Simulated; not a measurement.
# Ti2Mn2S8Cu4, PBEsol +U: a self-consistent calculation at fixed positions

Program: an electronic-structure code (development build), plane waves with its own PAW datasets. The cell is a known structure type with other elements put in, at an estimated volume. It was generated, and needn't be a real material.

## Input

Lengths are in Å, energies in eV and positions fractional. Keys for the starting density, mixing and convergence are left out.

```yaml
crystal:
  lattice:
    - [5.25932211, 5.25932211, 0.0]
    - [-5.25932211, 5.25932211, 0.0]
    - [2.62966056, 2.62966056, -5.25824978]
  atoms:
    - { symbol: Ti, position: [0.0, 0.5, 0.0], spin: 1.0 }
    - { symbol: Ti, position: [0.5, 0.0, 0.0], spin: 1.0 }
    - { symbol: Mn, position: [0.0, 0.0, 0.0], spin: -4.5 }
    - { symbol: Mn, position: [0.5, 0.5, 0.0], spin: -4.5 }
    - { symbol: S, position: [0.3753, 0.0, 0.7336], spin: 0.0 }
    - { symbol: S, position: [0.8753, 0.5, 0.7336], spin: 0.0 }
    - { symbol: S, position: [0.3668, 0.2579, 0.2664], spin: 0.0 }
    - { symbol: S, position: [0.8668, 0.7579, 0.2664], spin: 0.0 }
    - { symbol: S, position: [0.3911, 0.5, 0.7336], spin: 0.0 }
    - { symbol: S, position: [0.8911, 0.0, 0.7336], spin: 0.0 }
    - { symbol: S, position: [0.3668, 0.7421, 0.2664], spin: 0.0 }
    - { symbol: S, position: [0.8668, 0.2421, 0.2664], spin: 0.0 }
    - { symbol: Cu, position: [0.0, 0.75, 0.5], spin: 1.0 }
    - { symbol: Cu, position: [0.5, 0.25, 0.5], spin: 1.0 }
    - { symbol: Cu, position: [0.0, 0.25, 0.5], spin: 1.0 }
    - { symbol: Cu, position: [0.5, 0.75, 0.5], spin: 1.0 }
kpoints:
  mp_grid: { grid: [3, 3, 4], shift: [0.5, 0.5, 0.0] }
magnetization:
  spin_polarized: true
scf:
  occupations: { method: fermi_dirac }
  lower_state_search: "off"
hamiltonian:
  pseudopotentials: { kind: paw }
  xc: pbesol
  hubbard:
    projectors: all-electron-ortho-atomic
    sites: [{ species: Ti, l: d, u_eff: 1.84 }]
basis:
  ecutwfc: 420
```

## Result

- Free energy: -46126.7811 eV per cell, -2882.9238 eV per atom (its zero depends on the PAW datasets)
- Energy extrapolated to zero smearing: -46126.7584 eV per cell
- Valence electrons: 178
- k-points at the start of the run: 14
- Spin: collinear
- Total spin moment of the cell: about -10.0 μB

Electrons near each atom are the smooth valence density's integral over a sphere (radii in Å: Ti 1.40, Mn 1.40, S 1.32, Cu 1.40). The spheres may overlap, only waves up to 11 Å⁻¹ are summed, and the values aren't ionic charges. The spin moments are the program's own, from other spheres that don't overlap.

| Atom | Electrons | Spin moment, μB |
|---|---|---|
| Ti 1 | 11.00 | -0.57 |
| Ti 2 | 11.00 | -0.57 |
| Mn 3 | 14.64 | -3.54 |
| Mn 4 | 14.64 | -3.54 |
| S 5 | 5.56 | 0.00 |
| S 6 | 5.56 | 0.00 |
| S 7 | 5.56 | 0.00 |
| S 8 | 5.56 | 0.00 |
| S 9 | 5.56 | 0.00 |
| S 10 | 5.56 | 0.00 |
| S 11 | 5.56 | 0.00 |
| S 12 | 5.56 | 0.00 |
| Cu 13 | 19.02 | -0.02 |
| Cu 14 | 19.02 | -0.02 |
| Cu 15 | 19.02 | -0.02 |
| Cu 16 | 19.02 | -0.02 |

Long-wave Fourier components of the smooth valence density, as its integral over the cell times exp(-iG·r), in electrons:

| h k l | d, Å | Re | Im |
|---|---|---|---|
| 0 0 1 | 5.258 | -27.0 | 0.00 |
| 1 1 0 | 4.704 | 7.59 | 0.00 |
| 1 -1 0 | 4.704 | 7.59 | 0.00 |
| 1 1 1 | 4.704 | 7.59 | 0.00 |
| 1 -1 1 | 4.704 | 7.59 | 0.00 |
| 0 2 0 | 3.719 | -23.4 | 0.00 |
| 2 0 1 | 3.719 | -23.4 | 0.00 |
| 0 2 1 | 3.036 | 93.8 | 21.4 |
| 0 2 -1 | 3.036 | 93.8 | -21.4 |
| 2 0 0 | 3.036 | 93.8 | 21.4 |
| 2 0 2 | 3.036 | 93.8 | -21.4 |
| 1 1 2 | 2.917 | 5.47 | 0.00 |
| 1 1 -1 | 2.917 | 5.47 | 0.00 |
| 1 -1 2 | 2.917 | 5.47 | 0.00 |

This state isn't known to be the ground state.
